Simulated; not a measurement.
# TaZn, r2SCAN: a self-consistent calculation at fixed positions

Program: an electronic-structure code (development build), plane waves with its own PAW datasets. The cell is a known structure type with other elements put in, then strained and with its atoms displaced. It was generated, and needn't be a real material.

## Input

Lengths are in Å, energies in eV and positions fractional. Keys for the starting density, mixing and convergence are left out.

```yaml
crystal:
  lattice:
    - [3.175893, 0.007944, 0.002495]
    - [0.007944, 3.182945, 0.002196]
    - [0.002495, 0.002196, 3.157528]
  atoms:
    - { symbol: Ta, position: [0.024299, 0.046656, 0.033608] }
    - { symbol: Zn, position: [0.510567, 0.460494, 0.556759] }
kpoints:
  mp_grid: { grid: [6, 6, 6], shift: [0.0, 0.0, 0.0] }
magnetization:
  spin_polarized: false
scf:
  occupations: { method: methfessel_paxton, width: 0.0299 }
  lower_state_search: "off"
hamiltonian:
  pseudopotentials: { kind: paw }
  xc: r2scan
basis:
  ecutwfc: 500
```

## Result

- Free energy: -13269.2902 eV per cell, -6634.6451 eV per atom (its zero depends on the PAW datasets)
- Energy extrapolated to zero smearing: -13269.2901 eV per cell
- Valence electrons: 25
- k-points at the start of the run: 112
- Spin: not polarised

Electrons near each atom are the smooth valence density's integral over a sphere (radii in Å: Ta 1.40, Zn 1.40). The spheres may overlap, only waves up to 11 Å⁻¹ are summed, and the values aren't ionic charges.

| Atom | Electrons |
|---|---|
| Ta 1 | 11.18 |
| Zn 2 | 11.82 |

Long-wave Fourier components of the smooth valence density, as its integral over the cell times exp(-iG·r), in electrons:

| h k l | d, Å | Re | Im |
|---|---|---|---|
| 0 1 0 | 3.183 | -1.77 | -4.22 |
| 1 0 0 | 3.176 | -1.80 | -0.49 |
| 0 0 1 | 3.158 | -1.36 | 1.60 |
| 1 1 0 | 2.254 | 10.7 | -0.56 |
| 0 1 1 | 2.243 | 10.6 | -2.79 |
| 1 -1 0 | 2.243 | 10.8 | -1.57 |
| 1 0 1 | 2.241 | 10.3 | -4.35 |
| 0 1 -1 | 2.240 | 9.89 | 3.62 |
| 1 0 -1 | 2.237 | 10.8 | 2.24 |
| 1 1 1 | 1.836 | -3.54 | -0.70 |
| 1 1 -1 | 1.833 | -2.26 | -3.65 |
| 1 -1 1 | 1.829 | -1.77 | 3.43 |
| 1 -1 -1 | 1.828 | -3.21 | 0.72 |
| 0 2 0 | 1.591 | 6.29 | 1.27 |

This state isn't known to be the ground state.
